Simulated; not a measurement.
# Eu3Cr3Tl3, PBE +U: a self-consistent calculation at fixed positions

Program: an electronic-structure code (development build), plane waves with its own PAW datasets. The cell is a known structure type with other elements put in, at an estimated volume. It was generated, and needn't be a real material.

## Input

Lengths are in Å, energies in eV and positions fractional. Keys for the starting density, mixing and convergence are left out.

```yaml
crystal:
  lattice:
    - [7.90746954, 0.0, 0.0]
    - [-3.95373527, 6.84807118, 0.0]
    - [0.0, 0.0, 3.80892978]
  atoms:
    - { symbol: Eu, position: [0.585, 0.0, 0.5], spin: 7.0 }
    - { symbol: Eu, position: [0.415, 0.415, 0.5], spin: -7.0 }
    - { symbol: Eu, position: [0.0, 0.585, 0.5], spin: 7.0 }
    - { symbol: Cr, position: [0.3333, 0.6667, 0.0], spin: -3.0 }
    - { symbol: Cr, position: [0.6667, 0.3333, 0.0], spin: 3.0 }
    - { symbol: Tl, position: [0.245, 0.0, 0.0] }
    - { symbol: Tl, position: [0.755, 0.755, 0.0] }
    - { symbol: Tl, position: [0.0, 0.245, 0.0] }
    - { symbol: Cr, position: [0.0, 0.0, 0.5], spin: -3.0 }
kpoints:
  mp_grid: { grid: [3, 3, 5], shift: [0.0, 0.0, 0.0] }
magnetization:
  spin_polarized: true
scf:
  occupations: { method: fermi_dirac }
hamiltonian:
  pseudopotentials: { kind: paw }
  xc: pbe
  hubbard:
    projectors: all-electron-ortho-atomic
    sites:
      - { species: Cr, l: d, u_eff: 3.34 }
      - { species: Eu, l: f, u_eff: 6.44 }
basis:
  ecutwfc: 420
```

## Result

- Free energy: -70757.1326 eV per cell, -7861.9036 eV per atom (its zero depends on the PAW datasets)
- Energy extrapolated to zero smearing: -70757.0468 eV per cell
- Valence electrons: 132
- k-points at the start of the run: 15
- Spin: collinear
- Total spin moment of the cell: about 2.8 μB

Electrons near each atom are the smooth valence density's integral over a sphere (radii in Å: Eu 1.40, Cr 1.40, Tl 1.40). The spheres may overlap, only waves up to 11 Å⁻¹ are summed, and the values aren't ionic charges. The spin moments are the program's own, from other spheres that don't overlap.

| Atom | Electrons | Spin moment, μB |
|---|---|---|
| Eu 1 | 14.98 | 6.92 |
| Eu 2 | 14.98 | -6.93 |
| Eu 3 | 14.98 | 6.92 |
| Cr 4 | 13.11 | -4.29 |
| Cr 5 | 13.11 | 4.32 |
| Tl 6 | 11.49 | -0.01 |
| Tl 7 | 11.49 | 0.00 |
| Tl 8 | 11.49 | -0.01 |
| Cr 9 | 13.32 | -3.94 |

Long-wave Fourier components of the smooth valence density, as its integral over the cell times exp(-iG·r), in electrons:

| h k l | d, Å | Re | Im |
|---|---|---|---|
| 0 1 0 | 6.848 | 1.32 | 0.01 |
| 1 -1 0 | 6.848 | 1.30 | 0.00 |
| 1 0 0 | 6.848 | 1.31 | -0.02 |
| 1 -2 0 | 3.954 | 9.67 | 5.49 |
| 1 1 0 | 3.954 | 9.67 | 5.47 |
| 2 -1 0 | 3.954 | 9.66 | -5.44 |
| 0 0 1 | 3.809 | 1.44 | 0.00 |
| 0 2 0 | 3.424 | 13.4 | 0.01 |
| 2 -2 0 | 3.424 | 13.5 | -0.03 |
| 2 0 0 | 3.424 | 13.4 | 0.00 |
| 0 1 1 | 3.329 | -4.24 | -0.02 |
| 0 1 -1 | 3.329 | -4.24 | -0.02 |
| 1 -1 1 | 3.329 | -4.25 | 0.00 |
| 1 -1 -1 | 3.329 | -4.25 | 0.00 |

This state isn't known to be the ground state.
